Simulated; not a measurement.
# F5PdZn, LDA +U: a self-consistent calculation at fixed positions

Program: an electronic-structure code (development build), plane waves with its own PAW datasets. The cell is a crystal's, with a point defect. It was generated, and needn't be a real material.

## Input

Lengths are in Å, energies in eV and positions fractional. Keys for the starting density, mixing and convergence are left out.

```yaml
crystal:
  lattice:
    - [2.612672, 4.356287, -0.005173]
    - [-2.390716, 4.228141, 0.071646]
    - [-0.144804, -2.826095, 4.516273]
  atoms:
    - { symbol: F, position: [0.884287, 0.262444, 0.745745] }
    - { symbol: F, position: [0.618705, 0.905242, 0.775404] }
    - { symbol: F, position: [0.751256, 0.366177, 0.239304] }
    - { symbol: F, position: [0.090394, 0.728852, 0.227684] }
    - { symbol: F, position: [0.417878, 0.072421, 0.231839] }
    - { symbol: Pd, position: [0.989438, 0.970037, 0.962128] }
    - { symbol: Zn, position: [0.512817, 0.497731, 0.491841] }
kpoints:
  mp_grid: { grid: [4, 5, 4], shift: [0.5, 0.0, 0.0] }
magnetization:
  spin_polarized: true
scf:
  occupations: { method: gaussian, width: 0.0409 }
hamiltonian:
  pseudopotentials: { kind: paw }
  xc: lda
  hubbard:
    projectors: all-electron-ortho-atomic
    sites: [{ species: Pd, l: d, u_eff: 1.48 }]
    double_counting: amf
total_charge: 1
basis:
  ecutwfc: 420
```

## Result

- Free energy: -14058.3982 eV per cell, -2008.3426 eV per atom (its zero depends on the PAW datasets)
- Energy extrapolated to zero smearing: -14058.3977 eV per cell
- Valence electrons: 64
- k-points at the start of the run: 40
- Spin: collinear
- Total spin moment of the cell: about 0.0 μB

Electrons near each atom are the smooth valence density's integral over a sphere (radii in Å: F 0.96, Pd 1.40, Zn 1.40). The spheres may overlap, only waves up to 11 Å⁻¹ are summed, and the values aren't ionic charges. The spin moments are the program's own, from other spheres that don't overlap.

| Atom | Electrons | Spin moment, μB |
|---|---|---|
| F 1 | 6.65 | -0.01 |
| F 2 | 6.69 | -0.02 |
| F 3 | 6.55 | 0.01 |
| F 4 | 6.61 | 0.02 |
| F 5 | 6.54 | 0.00 |
| Pd 6 | 17.47 | 0.01 |
| Zn 7 | 11.56 | -0.01 |

Eigenvalues of the Hubbard occupation matrices (spin up; spin down):

- Pd 6 4d: 0.48 0.52 0.97 0.98 0.98; 0.48 0.51 0.97 0.98 0.98

Long-wave Fourier components of the smooth valence density, as its integral over the cell times exp(-iG·r), in electrons:

| h k l | d, Å | Re | Im |
|---|---|---|---|
| 0 0 1 | 4.536 | 6.90 | -3.58 |
| 1 0 0 | 4.178 | 4.11 | 9.80 |
| 0 1 0 | 4.074 | 9.13 | -1.57 |
| 1 1 -1 | 4.070 | -1.99 | 5.34 |
| 1 0 -1 | 3.738 | 29.2 | -3.53 |
| 1 1 0 | 3.655 | 19.9 | -0.23 |
| 0 1 -1 | 3.533 | 20.8 | -3.78 |
| 0 1 1 | 2.696 | 19.4 | 8.90 |
| 1 0 1 | 2.671 | 10.0 | 3.18 |
| 1 1 -2 | 2.644 | 18.1 | 0.67 |
| 2 1 -1 | 2.538 | 5.44 | 3.27 |
| 1 -1 0 | 2.498 | 3.21 | -4.70 |
| 1 2 -1 | 2.428 | 7.32 | -4.00 |
| 1 0 -2 | 2.337 | 2.42 | -6.89 |

This state isn't known to be the ground state.
